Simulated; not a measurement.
# Rh2La2In4, PBE: a self-consistent calculation at fixed positions

Program: an electronic-structure code (development build), plane waves with its own PAW datasets. The cell is disordered. It was generated, and needn't be a real material.

## Input

Lengths are in Å, energies in eV and positions fractional. Keys for the starting density, mixing and convergence are left out.

```yaml
crystal:
  lattice:
    - [6.169763, -1.656334, -0.901579]
    - [-0.926167, 5.598914, -0.453026]
    - [1.383866, -0.650478, 5.539992]
  atoms:
    - { symbol: Rh, position: [0.679022, 0.560207, 0.058735] }
    - { symbol: Rh, position: [0.897806, 0.24509, 0.049805] }
    - { symbol: La, position: [0.864305, 0.572028, 0.542652] }
    - { symbol: La, position: [0.300887, 0.166112, 0.694002] }
    - { symbol: In, position: [0.242077, 0.678718, 0.873429] }
    - { symbol: In, position: [0.076516, 0.967306, 0.213068] }
    - { symbol: In, position: [0.285964, 0.488334, 0.304553] }
    - { symbol: In, position: [0.7121, 0.02117, 0.625175] }
kpoints:
  mp_grid: { grid: [3, 4, 3], shift: [0.5, 0.5, 0.0] }
magnetization:
  spin_polarized: false
scf:
  occupations: { method: gaussian, width: 0.1966 }
  lower_state_search: "off"
hamiltonian:
  pseudopotentials: { kind: paw }
  xc: pbe
basis:
  ecutwfc: 420
```

## Result

- Free energy: -47696.5872 eV per cell, -5962.0734 eV per atom (its zero depends on the PAW datasets)
- Energy extrapolated to zero smearing: -47696.5275 eV per cell
- Valence electrons: 108
- k-points at the start of the run: 18
- Spin: not polarised

Electrons near each atom are the smooth valence density's integral over a sphere (radii in Å: Rh 1.40, La 1.40, In 1.40). The spheres may overlap, only waves up to 11 Å⁻¹ are summed, and the values aren't ionic charges.

| Atom | Electrons |
|---|---|
| Rh 1 | 16.13 |
| Rh 2 | 16.21 |
| La 3 | 8.41 |
| La 4 | 8.38 |
| In 5 | 11.65 |
| In 6 | 11.77 |
| In 7 | 11.65 |
| In 8 | 11.59 |

Long-wave Fourier components of the smooth valence density, as its integral over the cell times exp(-iG·r), in electrons:

| h k l | d, Å | Re | Im |
|---|---|---|---|
| 1 0 0 | 5.917 | 13.7 | 4.75 |
| 0 0 1 | 5.593 | 16.3 | -5.76 |
| 0 1 0 | 5.125 | -10.2 | -2.82 |
| 1 -1 0 | 4.910 | 2.91 | 6.53 |
| 0 1 -1 | 4.210 | -9.11 | -10.7 |
| 1 -1 1 | 4.170 | -1.10 | -15.1 |
| 1 0 1 | 4.145 | 4.30 | -4.18 |
| 1 0 -1 | 3.989 | 7.67 | 14.3 |
| 0 1 1 | 3.457 | -12.5 | 7.08 |
| 1 -1 -1 | 3.345 | 0.04 | 14.8 |
| 1 1 0 | 3.300 | 14.5 | -5.49 |
| 2 -1 0 | 3.131 | -2.64 | 0.60 |
| 1 1 -1 | 2.982 | 26.3 | -11.1 |
| 2 0 0 | 2.958 | -23.7 | 0.93 |

This state isn't known to be the ground state.
